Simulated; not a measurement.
# Ge2Ni2S8Li4, r2SCAN: a self-consistent calculation at fixed positions

Program: an electronic-structure code (development build), plane waves with its own PAW datasets. The cell is a known structure type with other elements put in, at an estimated volume. It was generated, and needn't be a real material.

## Input

Lengths are in Å, energies in eV and positions fractional. Keys for the starting density, mixing and convergence are left out.

```yaml
crystal:
  lattice:
    - [6.11967978, 0.0, 0.0]
    - [0.0, 6.42699412, 0.0]
    - [-0.09422344, 0.0, 7.71182134]
  atoms:
    - { symbol: Ge, position: [0.8108, 0.3221, 0.0222] }
    - { symbol: Ge, position: [0.3108, 0.6779, 0.5222] }
    - { symbol: Ni, position: [0.3098, 0.1776, 0.7667] }
    - { symbol: Ni, position: [0.8098, 0.8224, 0.2667] }
    - { symbol: S, position: [0.1709, 0.3152, 0.0132] }
    - { symbol: S, position: [0.6709, 0.6848, 0.5132] }
    - { symbol: S, position: [0.6824, 0.1812, 0.7831] }
    - { symbol: S, position: [0.1824, 0.8188, 0.2831] }
    - { symbol: S, position: [0.6945, 0.648, 0.0291] }
    - { symbol: S, position: [0.1945, 0.352, 0.5291] }
    - { symbol: S, position: [0.6965, 0.1572, 0.2561] }
    - { symbol: S, position: [0.1965, 0.8428, 0.7561] }
    - { symbol: Li, position: [0.307, 0.173, 0.287] }
    - { symbol: Li, position: [0.807, 0.827, 0.787] }
    - { symbol: Li, position: [0.314, 0.672, 0.995] }
    - { symbol: Li, position: [0.814, 0.328, 0.495] }
kpoints:
  mp_grid: { grid: [3, 3, 3], shift: [0.0, 0.0, 0.0] }
magnetization:
  spin_polarized: false
scf:
  occupations: { method: fermi_dirac }
  lower_state_search: "off"
hamiltonian:
  pseudopotentials: { kind: paw }
  xc: r2scan
basis:
  ecutwfc: 500
```

## Result

- Free energy: -28375.4166 eV per cell, -1773.4635 eV per atom (its zero depends on the PAW datasets)
- Energy extrapolated to zero smearing: -28375.1289 eV per cell
- Valence electrons: 124
- k-points at the start of the run: 10
- Spin: not polarised

Electrons near each atom are the smooth valence density's integral over a sphere (radii in Å: Ge 1.40, Ni 1.38, S 1.32, Li 1.40). The spheres may overlap, only waves up to 11 Å⁻¹ are summed, and the values aren't ionic charges.

| Atom | Electrons |
|---|---|
| Ge 1 | 13.46 |
| Ge 2 | 13.46 |
| Ni 3 | 17.72 |
| Ni 4 | 17.72 |
| S 5 | 5.43 |
| S 6 | 5.43 |
| S 7 | 5.44 |
| S 8 | 5.44 |
| S 9 | 5.47 |
| S 10 | 5.47 |
| S 11 | 5.47 |
| S 12 | 5.47 |
| Li 13 | 2.99 |
| Li 14 | 2.99 |
| Li 15 | 2.98 |
| Li 16 | 2.98 |

Long-wave Fourier components of the smooth valence density, as its integral over the cell times exp(-iG·r), in electrons:

| h k l | d, Å | Re | Im |
|---|---|---|---|
| 0 1 0 | 6.427 | 3.39 | 0.00 |
| 0 1 1 | 4.937 | 22.5 | -21.4 |
| 0 1 -1 | 4.937 | -22.5 | -21.4 |
| 1 0 -1 | 4.822 | -23.1 | 28.5 |
| 1 0 1 | 4.765 | 36.0 | 5.09 |
| 1 1 0 | 4.432 | -6.71 | 1.95 |
| 1 -1 0 | 4.432 | 6.71 | -1.95 |
| 1 1 -1 | 3.857 | -12.9 | -5.02 |
| 1 -1 -1 | 3.857 | -12.9 | -5.02 |
| 0 0 2 | 3.856 | -8.19 | 2.18 |
| 1 1 1 | 3.828 | 6.36 | -12.4 |
| 1 -1 1 | 3.828 | 6.36 | -12.4 |
| 0 1 2 | 3.307 | -35.7 | 8.73 |
| 0 1 -2 | 3.307 | -35.7 | -8.73 |

This state isn't known to be the ground state.
